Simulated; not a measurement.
# NpTe, PBE: a self-consistent calculation at fixed positions

Program: an electronic-structure code (development build), plane waves with its own PAW datasets. The cell is a known structure type with other elements put in, at an estimated volume. It was generated, and needn't be a real material.

## Input

Lengths are in Å, energies in eV and positions fractional. Keys for the starting density, mixing and convergence are left out.

```yaml
crystal:
  lattice:
    - [0.0, 3.083289, 3.083289]
    - [3.083289, 0.0, 3.083289]
    - [3.083289, 3.083289, 0.0]
  atoms:
    - { symbol: Np, position: [0.0, 0.0, 0.0] }
    - { symbol: Te, position: [0.5, 0.5, 0.5] }
kpoints:
  mp_grid: { grid: [5, 5, 5], shift: [0.0, 0.0, 0.0] }
magnetization:
  spin_polarized: false
scf:
  occupations: { method: fermi_dirac }
  lower_state_search: "off"
hamiltonian:
  pseudopotentials: { kind: paw }
  xc: pbe
basis:
  ecutwfc: 420
```

## Result

- Free energy: -21544.6136 eV per cell, -10772.3068 eV per atom (its zero depends on the PAW datasets)
- Energy extrapolated to zero smearing: -21544.3661 eV per cell
- Valence electrons: 31
- k-points at the start of the run: 10
- Spin: not polarised

Electrons near each atom are the smooth valence density's integral over a sphere (radii in Å: Np 1.40, Te 1.40). The spheres may overlap, only waves up to 11 Å⁻¹ are summed, and the values aren't ionic charges.

| Atom | Electrons |
|---|---|
| Np 1 | 12.07 |
| Te 2 | 14.30 |

Long-wave Fourier components of the smooth valence density, as the integral over the cell of the density times exp(-iG·r), in electrons:

| h k l | d, Å | Re | Im |
|---|---|---|---|
| 0 0 1 | 3.560 | -2.69 | 0.00 |
| 0 1 0 | 3.560 | -2.69 | 0.00 |
| 1 0 0 | 3.560 | -2.69 | 0.00 |
| 1 1 1 | 3.560 | -2.69 | 0.00 |
| 0 1 1 | 3.083 | 16.3 | 0.00 |
| 1 0 1 | 3.083 | 16.3 | 0.00 |
| 1 1 0 | 3.083 | 16.3 | 0.00 |
| 0 1 -1 | 2.180 | 10.4 | 0.00 |
| 1 0 -1 | 2.180 | 10.4 | 0.00 |
| 1 1 2 | 2.180 | 10.4 | 0.00 |
| 1 2 1 | 2.180 | 10.4 | 0.00 |
| 1 -1 0 | 2.180 | 10.4 | 0.00 |
| 2 1 1 | 2.180 | 10.4 | 0.00 |
| 0 1 2 | 1.859 | -2.97 | 0.00 |

This state isn't known to be the ground state.
